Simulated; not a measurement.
# Ru2LiB2, PBEsol: a self-consistent calculation at fixed positions

Program: an electronic-structure code (development build), plane waves with its own PAW datasets. The cell is a known structure type with other elements put in, then strained and with its atoms displaced. It was generated, and needn't be a real material.

## Input

Lengths are in Å, energies in eV and positions fractional. Keys for the starting density, mixing and convergence are left out.

```yaml
crystal:
  lattice:
    - [-0.001409, 3.530137, 0.002894]
    - [3.537312, -0.001409, 0.003583]
    - [1.763825, 1.761031, -4.093137]
  atoms:
    - { symbol: Ru, position: [0.774676, 0.298197, 0.46771] }
    - { symbol: Ru, position: [0.268682, 0.69585, 0.537744] }
    - { symbol: Li, position: [0.029303, 0.077842, 0.014789] }
    - { symbol: B, position: [0.371263, 0.361648, 0.258926] }
    - { symbol: B, position: [0.606069, 0.606329, 0.761262] }
kpoints:
  mp_grid: { grid: [6, 6, 5], shift: [0.5, 0.0, 0.0] }
magnetization:
  spin_polarized: false
scf:
  occupations: { method: cold, width: 0.1324 }
  lower_state_search: "off"
hamiltonian:
  pseudopotentials: { kind: paw }
  xc: pbesol
basis:
  ecutwfc: 420
```

## Result

- Free energy: -12138.7920 eV per cell, -2427.7584 eV per atom (its zero depends on the PAW datasets)
- Energy extrapolated to zero smearing: -12138.7927 eV per cell
- Valence electrons: 41
- k-points at the start of the run: 90
- Spin: not polarised

Electrons near each atom are the smooth valence density's integral over a sphere (radii in Å: Ru 1.40, Li 1.40, B 1.15). The spheres may overlap, only waves up to 11 Å⁻¹ are summed, and the values aren't ionic charges.

| Atom | Electrons |
|---|---|
| Ru 1 | 16.23 |
| Ru 2 | 16.27 |
| Li 3 | 3.35 |
| B 4 | 3.50 |
| B 5 | 3.53 |

Long-wave Fourier components of the smooth valence density, as its integral over the cell times exp(-iG·r), in electrons:

| h k l | d, Å | Re | Im |
|---|---|---|---|
| 0 0 1 | 4.096 | -21.3 | 0.19 |
| 0 1 0 | 3.250 | -7.05 | -1.31 |
| 0 1 1 | 3.245 | 1.59 | -1.19 |
| 1 0 0 | 3.244 | 0.01 | -0.58 |
| 1 0 1 | 3.240 | 3.91 | -1.19 |
| 1 -1 0 | 2.500 | -11.4 | 2.87 |
| 1 1 1 | 2.498 | -12.5 | 1.21 |
| 0 1 -1 | 2.164 | 9.24 | -0.18 |
| 1 0 -1 | 2.162 | -0.47 | 0.38 |
| 0 1 2 | 2.159 | 3.79 | -0.99 |
| 1 0 2 | 2.158 | -2.68 | 0.31 |
| 1 1 0 | 2.135 | 13.2 | -2.38 |
| 1 -1 1 | 2.134 | 12.3 | -1.59 |
| 1 -1 -1 | 2.134 | 14.0 | -1.15 |

This state isn't known to be the ground state.
